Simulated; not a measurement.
# La2Cu2Mo4, a composed functional: a self-consistent calculation at fixed positions

Program: an electronic-structure code (development build), plane waves with its own PAW datasets. The cell is a known structure type with other elements put in, at an estimated volume. It was generated, and needn't be a real material.

## Input

Lengths are in Å, energies in eV and positions fractional. Keys for the starting density, mixing and convergence are left out.

```yaml
crystal:
  lattice:
    - [3.890448, 0.0, 0.0]
    - [0.0, 3.890448, 0.0]
    - [0.0, 0.0, 9.038008]
  atoms:
    - { symbol: La, position: [0.25, 0.25, 0.7448] }
    - { symbol: La, position: [0.75, 0.75, 0.2552] }
    - { symbol: Cu, position: [0.75, 0.25, 0.0] }
    - { symbol: Cu, position: [0.25, 0.75, 0.0] }
    - { symbol: Mo, position: [0.75, 0.25, 0.5] }
    - { symbol: Mo, position: [0.25, 0.75, 0.5] }
    - { symbol: Mo, position: [0.25, 0.25, 0.1645] }
    - { symbol: Mo, position: [0.75, 0.75, 0.8355] }
kpoints:
  mp_grid: { grid: [5, 5, 2], shift: [0.0, 0.0, 0.5] }
magnetization:
  spin_polarized: false
scf:
  occupations: { method: fermi_dirac }
  lower_state_search: "off"
hamiltonian:
  pseudopotentials: { kind: paw }
  xc:
    exchange: { pbe: { weight: 1.0, kappa: 1.128, mu: 0.1235 } }
    correlation: pbe
basis:
  ecutwfc: 420
```

## Result

- Free energy: -45030.0960 eV per cell, -5628.7620 eV per atom (its zero depends on the PAW datasets)
- Energy extrapolated to zero smearing: -45029.9385 eV per cell
- Valence electrons: 116
- k-points at the start of the run: 6
- Spin: not polarised

Electrons near each atom are the smooth valence density's integral over a sphere (radii in Å: La 1.40, Cu 1.40, Mo 1.40). The spheres may overlap, only waves up to 11 Å⁻¹ are summed, and the values aren't ionic charges.

| Atom | Electrons |
|---|---|
| La 1 | 8.73 |
| La 2 | 8.73 |
| Cu 3 | 19.18 |
| Cu 4 | 19.18 |
| Mo 5 | 12.73 |
| Mo 6 | 12.73 |
| Mo 7 | 12.89 |
| Mo 8 | 12.89 |

Long-wave Fourier components of the smooth valence density, as its integral over the cell times exp(-iG·r), in electrons:

| h k l | d, Å | Re | Im |
|---|---|---|---|
| 0 0 1 | 9.038 | 23.4 | 0.00 |
| 0 0 2 | 4.519 | 30.8 | 0.00 |
| 0 1 1 | 3.573 | -4.96 | 0.00 |
| 0 1 -1 | 3.573 | 4.96 | 0.00 |
| 1 0 1 | 3.573 | -4.96 | 0.00 |
| 1 0 -1 | 3.573 | 4.96 | 0.00 |
| 0 0 3 | 3.013 | -1.19 | 0.00 |
| 0 1 2 | 2.948 | -13.8 | 0.00 |
| 0 1 -2 | 2.948 | 13.8 | 0.00 |
| 1 0 2 | 2.948 | -13.8 | 0.00 |
| 1 0 -2 | 2.948 | 13.8 | 0.00 |
| 1 1 0 | 2.751 | 21.0 | 0.00 |
| 1 -1 0 | 2.751 | -21.0 | 0.00 |
| 1 1 1 | 2.632 | 7.45 | 0.00 |

This state isn't known to be the ground state.
